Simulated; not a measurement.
# Au2F10Pr2RbHgN3O6, PBEsol: a self-consistent calculation at fixed positions

Program: an electronic-structure code (development build), plane waves with its own PAW datasets. The cell is a stack of two films. It was generated, and needn't be a real material.

## Input

Lengths are in Å, energies in eV and positions fractional. Keys for the starting density, mixing and convergence are left out.

```yaml
crystal:
  lattice:
    - [5.654967, -0.0482, -0.057286]
    - [0.974942, -5.480001, 0.073956]
    - [-0.136751, -0.204479, 13.227035]
  atoms:
    - { symbol: Au, position: [0.155575, 0.803975, 0.446946] }
    - { symbol: Au, position: [0.965337, 0.610014, 0.168357] }
    - { symbol: F, position: [0.034089, 0.57136, 0.517763] }
    - { symbol: F, position: [0.178814, 0.768629, 0.114136] }
    - { symbol: F, position: [0.298817, 0.016651, 0.37335] }
    - { symbol: F, position: [0.741847, 0.450034, 0.230744] }
    - { symbol: Pr, position: [0.551386, 0.231122, 0.317641] }
    - { symbol: Pr, position: [0.408074, 0.990433, 0.031716] }
    - { symbol: F, position: [0.479067, 0.501612, 0.453049] }
    - { symbol: F, position: [0.233288, 0.2868, 0.160624] }
    - { symbol: F, position: [0.864788, 0.065985, 0.427097] }
    - { symbol: F, position: [0.695047, 0.902926, 0.176496] }
    - { symbol: F, position: [0.145709, 0.619911, 0.306102] }
    - { symbol: F, position: [0.80528, 0.612061, 0.038505] }
    - { symbol: Rb, position: [0.968739, 0.253883, 0.634169] }
    - { symbol: Hg, position: [0.461136, 0.788376, 0.831754] }
    - { symbol: "N", position: [0.494017, 0.80565, 0.639926] }
    - { symbol: "N", position: [0.494018, 0.291676, 0.816846] }
    - { symbol: "N", position: [0.993593, 0.780203, 0.819691] }
    - { symbol: O, position: [0.454893, 0.504354, 0.618212] }
    - { symbol: O, position: [0.466992, 0.042896, 0.62346] }
    - { symbol: O, position: [0.228388, 0.276461, 0.824325] }
    - { symbol: O, position: [0.722589, 0.267724, 0.828644] }
    - { symbol: O, position: [0.963502, 0.786133, 0.718008] }
    - { symbol: O, position: [0.977574, 0.775649, 0.919837] }
kpoints:
  mp_grid: { grid: [3, 4, 2], shift: [0.5, 0.0, 0.5] }
magnetization:
  spin_polarized: false
scf:
  occupations: { method: fermi_dirac }
  lower_state_search: "off"
hamiltonian:
  pseudopotentials: { kind: paw }
  xc: pbesol
basis:
  ecutwfc: 420
```

## Result

- Free energy: -69062.3337 eV per cell, -2762.4933 eV per atom (its zero depends on the PAW datasets)
- Energy extrapolated to zero smearing: -69061.5813 eV per cell
- Valence electrons: 214
- k-points at the start of the run: 12
- Spin: not polarised

Electrons near each atom are the smooth valence density's integral over a sphere (radii in Å: Au 1.40, F 0.96, Pr 1.40, Rb 1.40, Hg 1.40, N 1.02, O 0.95). The spheres may overlap, only waves up to 11 Å⁻¹ are summed, and the values aren't ionic charges.

| Atom | Electrons |
|---|---|
| Au 1 | 18.57 |
| Au 2 | 18.93 |
| F 3 | 6.79 |
| F 4 | 6.87 |
| F 5 | 6.84 |
| F 6 | 6.83 |
| Pr 7 | 10.46 |
| Pr 8 | 10.35 |
| F 9 | 6.63 |
| F 10 | 6.69 |
| F 11 | 6.72 |
| F 12 | 6.73 |
| F 13 | 6.70 |
| F 14 | 6.71 |
| Rb 15 | 7.50 |
| Hg 16 | 18.58 |
| N 17 | 4.92 |
| N 18 | 5.21 |
| N 19 | 5.35 |
| O 20 | 5.27 |
| O 21 | 5.70 |
| O 22 | 5.42 |
| O 23 | 5.75 |
| O 24 | 5.60 |
| O 25 | 5.65 |

Long-wave Fourier components of the smooth valence density, as its integral over the cell times exp(-iG·r), in electrons:

| h k l | d, Å | Re | Im |
|---|---|---|---|
| 0 0 1 | 13.220 | -3.28 | -13.3 |
| 0 0 2 | 6.610 | -13.2 | 6.52 |
| 1 0 0 | 5.558 | 2.64 | -18.2 |
| 0 1 0 | 5.470 | -2.53 | 39.1 |
| 1 0 -1 | 5.171 | -3.93 | 34.4 |
| 0 1 1 | 5.110 | -1.42 | 22.4 |
| 1 0 1 | 5.077 | -3.27 | -8.36 |
| 0 1 -1 | 5.000 | 0.20 | -1.83 |
| 0 0 3 | 4.407 | -37.9 | -17.2 |
| 1 1 0 | 4.316 | -6.16 | 13.2 |
| 1 0 -2 | 4.309 | -3.79 | 3.28 |
| 0 1 2 | 4.279 | 9.92 | 29.7 |
| 1 0 2 | 4.201 | 18.9 | -29.2 |
| 0 1 -2 | 4.151 | 9.00 | -4.26 |

This state isn't known to be the ground state.
